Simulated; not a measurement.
# GeRbI3, a composed functional: a self-consistent calculation at fixed positions

Program: an electronic-structure code (development build), plane waves with its own PAW datasets. The cell is strained, with displaced atoms. It was generated, and needn't be a real material.

## Input

Lengths are in Å, energies in eV and positions fractional. Keys for the starting density, mixing and convergence are left out.

```yaml
crystal:
  lattice:
    - [5.946924, -0.080012, 0.077802]
    - [-0.080012, 6.120429, 0.102044]
    - [0.077802, 0.102044, 6.15898]
  atoms:
    - { symbol: Ge, position: [0.975053, 0.02652, 0.0076] }
    - { symbol: Rb, position: [0.495066, 0.515612, 0.51936] }
    - { symbol: I, position: [0.479383, 0.021685, 0.015541] }
    - { symbol: I, position: [0.006491, 0.48284, 0.980696] }
    - { symbol: I, position: [0.978868, 0.003007, 0.499992] }
kpoints:
  mp_grid: { grid: [3, 3, 3], shift: [0.0, 0.5, 0.5] }
magnetization:
  spin_polarized: false
scf:
  occupations: { method: fermi_dirac }
  lower_state_search: "off"
hamiltonian:
  pseudopotentials: { kind: paw }
  xc: { exchange: pbe, correlation: pbe }
basis:
  ecutwfc: 420
```

## Result

- Free energy: -30104.9402 eV per cell, -6020.9880 eV per atom (its zero depends on the PAW datasets)
- Energy extrapolated to zero smearing: -30104.9400 eV per cell
- Valence electrons: 74
- k-points at the start of the run: 14
- Spin: not polarised

Electrons near each atom are the smooth valence density's integral over a sphere (radii in Å: Ge 1.40, Rb 1.40, I 1.40). The spheres may overlap, only waves up to 11 Å⁻¹ are summed, and the values aren't ionic charges.

| Atom | Electrons |
|---|---|
| Ge 1 | 12.43 |
| Rb 2 | 7.41 |
| I 3 | 15.06 |
| I 4 | 15.08 |
| I 5 | 15.08 |

Long-wave Fourier components of the smooth valence density, as the integral over the cell of the density times exp(-iG·r), in electrons:

| h k l | d, Å | Re | Im |
|---|---|---|---|
| 0 0 1 | 6.155 | 20.0 | 0.62 |
| 0 1 0 | 6.116 | 20.0 | -5.25 |
| 1 0 0 | 5.944 | 19.8 | 1.16 |
| 0 1 1 | 4.413 | 3.64 | -9.49 |
| 1 0 1 | 4.333 | 4.02 | -0.41 |
| 1 -1 0 | 4.322 | 3.89 | 4.80 |
| 0 1 -1 | 4.267 | 3.91 | -1.26 |
| 1 0 -1 | 4.220 | 3.98 | -3.51 |
| 1 1 0 | 4.206 | 3.95 | 0.18 |
| 1 -1 -1 | 3.545 | -28.4 | -0.22 |
| 1 1 1 | 3.542 | -28.7 | -1.95 |
| 1 -1 1 | 3.529 | -29.2 | -0.55 |
| 1 1 -1 | 3.407 | -28.1 | -1.56 |
| 0 0 2 | 3.077 | 44.3 | -1.48 |

This state isn't known to be the ground state.
